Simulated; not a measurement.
# H2B2Ga2Tb2, PBE +U: a self-consistent calculation at fixed positions

Program: an electronic-structure code (development build), plane waves with its own PAW datasets. The cell is a known structure type with other elements put in, at an estimated volume. It was generated, and needn't be a real material.

## Input

Lengths are in Å, energies in eV and positions fractional. Keys for the starting density, mixing and convergence are left out.

```yaml
crystal:
  lattice:
    - [1.98758894, 3.44260959, 0.0]
    - [-1.98758995, 3.44260959, 4.62784677]
    - [3.97517888, 0.0, 4.62784677]
  atoms:
    - { symbol: H, position: [0.0375, 0.2958, 0.6292] }
    - { symbol: H, position: [0.5375, 0.7958, 0.1292] }
    - { symbol: B, position: [0.28315, 0.38355, 0.05015] }
    - { symbol: B, position: [0.78315, 0.88355, 0.55015] }
    - { symbol: Ga, position: [0.2216, 0.1117, 0.4451] }
    - { symbol: Ga, position: [0.7216, 0.6117, 0.9451] }
    - { symbol: Tb, position: [0.0, 0.0, 0.0] }
    - { symbol: Tb, position: [0.5, 0.5, 0.5] }
kpoints:
  mp_grid: { grid: [5, 3, 3], shift: [0.0, 0.0, 0.0] }
magnetization:
  spin_polarized: true
scf:
  occupations: { method: fermi_dirac }
hamiltonian:
  pseudopotentials: { kind: paw }
  xc: pbe
  hubbard:
    projectors: all-electron-ortho-atomic
    sites: [{ species: Tb, l: f, u_eff: 4.68 }]
basis:
  ecutwfc: 420
```

## Result

- Free energy: -27797.3364 eV per cell, -3474.6671 eV per atom (its zero depends on the PAW datasets)
- Energy extrapolated to zero smearing: -27797.3263 eV per cell
- Valence electrons: 72
- k-points at the start of the run: 23 (the crystal's symmetry wasn't imposed)
- Spin: collinear
- Total spin moment of the cell: about 12.0 μB

Electrons near each atom are the smooth valence density's integral over a sphere (radii in Å: H 0.66, B 1.15, Ga 1.40, Tb 1.40). The spheres may overlap, only waves up to 11 Å⁻¹ are summed, and the values aren't ionic charges. The spin moments are the program's own, from other spheres that don't overlap.

| Atom | Electrons | Spin moment, μB |
|---|---|---|
| H 1 | 0.70 | -0.01 |
| H 2 | 0.70 | -0.01 |
| B 3 | 2.43 | -0.05 |
| B 4 | 2.43 | -0.05 |
| Ga 5 | 12.19 | 0.00 |
| Ga 6 | 12.19 | 0.00 |
| Tb 7 | 16.60 | 5.92 |
| Tb 8 | 16.60 | 5.92 |

Long-wave Fourier components of the smooth valence density, as its integral over the cell times exp(-iG·r), in electrons:

| h k l | d, Å | Re | Im |
|---|---|---|---|
| 0 1 1 | 4.628 | 6.55 | 6.54 |
| 1 1 0 | 3.443 | 13.0 | -15.2 |
| 0 1 -1 | 3.443 | 13.0 | 15.2 |
| 1 0 1 | 3.443 | 13.0 | 15.2 |
| 1 0 -1 | 2.762 | 23.3 | 14.1 |
| 1 2 1 | 2.762 | 36.5 | 8.41 |
| 0 2 0 | 2.762 | 23.3 | -14.1 |
| 0 0 2 | 2.762 | 36.5 | 8.41 |
| 1 -1 0 | 2.762 | 36.5 | -8.41 |
| 1 1 2 | 2.762 | 23.3 | -14.1 |
| 0 2 2 | 2.314 | 31.3 | -8.19 |
| 1 2 -1 | 1.988 | 30.4 | 0.01 |
| 2 1 1 | 1.988 | 30.4 | 0.00 |
| 1 -1 2 | 1.988 | 30.4 | -0.01 |

This state isn't known to be the ground state. An open f shell has many self-consistent states, and a run often ends in a higher one.
